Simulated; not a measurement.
# IrF6Ba, r2SCAN: a self-consistent calculation at fixed positions

Program: an electronic-structure code (development build), plane waves with its own PAW datasets. The cell is disordered. It was generated, and needn't be a real material.

## Input

Lengths are in Å, energies in eV and positions fractional. Keys for the starting density, mixing and convergence are left out.

```yaml
crystal:
  lattice:
    - [4.675395, -0.912736, 0.03945]
    - [3.239969, 4.658337, 0.100484]
    - [-0.031621, 0.336437, 4.722466]
  atoms:
    - { symbol: Ir, position: [0.610526, 0.503283, 0.429016] }
    - { symbol: F, position: [0.889973, 0.512717, 0.000321] }
    - { symbol: F, position: [0.106936, 0.494479, 0.501253] }
    - { symbol: F, position: [0.04387, 0.78867, 0.649958] }
    - { symbol: F, position: [0.179487, 0.903959, 0.347106] }
    - { symbol: F, position: [0.843228, 0.222061, 0.068665] }
    - { symbol: F, position: [0.752115, 0.052656, 0.349925] }
    - { symbol: Ba, position: [0.435027, 0.021183, 0.843555] }
kpoints:
  mp_grid: { grid: [4, 4, 4], shift: [0.0, 0.5, 0.5] }
magnetization:
  spin_polarized: false
scf:
  occupations: { method: gaussian, width: 0.1039 }
  lower_state_search: "off"
hamiltonian:
  pseudopotentials: { kind: paw }
  xc: r2scan
basis:
  ecutwfc: 500
```

## Result

- Free energy: -22758.7284 eV per cell, -2844.8411 eV per atom (its zero depends on the PAW datasets)
- Energy extrapolated to zero smearing: -22758.6989 eV per cell
- Valence electrons: 69
- k-points at the start of the run: 32
- Spin: not polarised

Electrons near each atom are the smooth valence density's integral over a sphere (radii in Å: Ir 1.40, F 0.96, Ba 1.40). The spheres may overlap, only waves up to 11 Å⁻¹ are summed, and the values aren't ionic charges.

| Atom | Electrons |
|---|---|
| Ir 1 | 15.21 |
| F 2 | 6.60 |
| F 3 | 6.63 |
| F 4 | 6.64 |
| F 5 | 6.64 |
| F 6 | 6.63 |
| F 7 | 6.64 |
| Ba 8 | 7.29 |

Long-wave Fourier components of the smooth valence density, as its integral over the cell times exp(-iG·r), in electrons:

| h k l | d, Å | Re | Im |
|---|---|---|---|
| 0 1 0 | 5.175 | -6.13 | 1.31 |
| 0 0 1 | 4.717 | -13.9 | -8.47 |
| 1 0 0 | 4.355 | 6.92 | 10.1 |
| 1 1 0 | 4.299 | 10.3 | -4.00 |
| 0 1 1 | 3.642 | 1.71 | -8.26 |
| 0 1 -1 | 3.349 | 11.3 | -9.39 |
| 1 0 -1 | 3.274 | -4.16 | 3.16 |
| 1 1 1 | 3.219 | -15.1 | -19.2 |
| 1 1 -1 | 3.138 | -4.83 | 4.36 |
| 1 0 1 | 3.131 | 11.0 | 6.70 |
| 1 -1 0 | 2.817 | -9.45 | -9.59 |
| 1 2 0 | 2.772 | 2.64 | 8.43 |
| 0 2 0 | 2.587 | 17.4 | 0.76 |
| 1 -1 -1 | 2.502 | -12.3 | 4.57 |

This state isn't known to be the ground state.
